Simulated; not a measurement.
# Tb2N2, PBE: a self-consistent calculation at fixed positions

Program: an electronic-structure code (development build), plane waves with its own PAW datasets. The cell is disordered. It was generated, and needn't be a real material.

## Input

Lengths are in Å, energies in eV and positions fractional. Keys for the starting density, mixing and convergence are left out.

```yaml
crystal:
  lattice:
    - [4.746695, 0.112192, -0.298049]
    - [0.233703, 3.661531, 0.236464]
    - [-0.421464, -0.144254, 4.146756]
  atoms:
    - { symbol: Tb, position: [0.029107, 0.442324, 0.552508] }
    - { symbol: Tb, position: [0.439016, 0.875193, 0.182205] }
    - { symbol: "N", position: [0.921506, 0.005837, 0.120262] }
    - { symbol: "N", position: [0.743186, 0.968514, 0.725195] }
kpoints:
  mp_grid: { grid: [4, 5, 5], shift: [0.5, 0.5, 0.5] }
magnetization:
  spin_polarized: false
scf:
  occupations: { method: fermi_dirac }
  lower_state_search: "off"
hamiltonian:
  pseudopotentials: { kind: paw }
  xc: pbe
basis:
  ecutwfc: 420
```

## Result

- Free energy: -20646.5294 eV per cell, -5161.6324 eV per atom (its zero depends on the PAW datasets)
- Energy extrapolated to zero smearing: -20645.8004 eV per cell
- Valence electrons: 48
- k-points at the start of the run: 50
- Spin: not polarised

Electrons near each atom are the smooth valence density's integral over a sphere (radii in Å: Tb 1.40, N 1.02). The spheres may overlap, only waves up to 11 Å⁻¹ are summed, and the values aren't ionic charges.

| Atom | Electrons |
|---|---|
| Tb 1 | 16.96 |
| Tb 2 | 16.98 |
| N 3 | 4.68 |
| N 4 | 4.64 |

Long-wave Fourier components of the smooth valence density, as its integral over the cell times exp(-iG·r), in electrons:

| h k l | d, Å | Re | Im |
|---|---|---|---|
| 1 0 0 | 4.675 | 4.46 | -1.97 |
| 0 0 1 | 4.111 | -5.27 | -7.16 |
| 0 1 0 | 3.661 | 4.67 | 5.28 |
| 1 0 -1 | 3.379 | -8.20 | -11.4 |
| 1 1 0 | 3.014 | -13.9 | -8.08 |
| 1 0 1 | 2.860 | -18.1 | 11.5 |
| 0 1 1 | 2.786 | 22.3 | -2.90 |
| 1 -1 0 | 2.767 | -16.3 | 14.6 |
| 0 1 -1 | 2.685 | 6.81 | 15.8 |
| 1 1 -1 | 2.525 | 19.3 | 0.31 |
| 1 -1 -1 | 2.443 | 5.60 | -6.99 |
| 1 1 1 | 2.346 | 0.01 | -3.64 |
| 2 0 0 | 2.337 | 14.3 | 4.90 |
| 2 0 -1 | 2.195 | -11.9 | 13.0 |

This state isn't known to be the ground state.
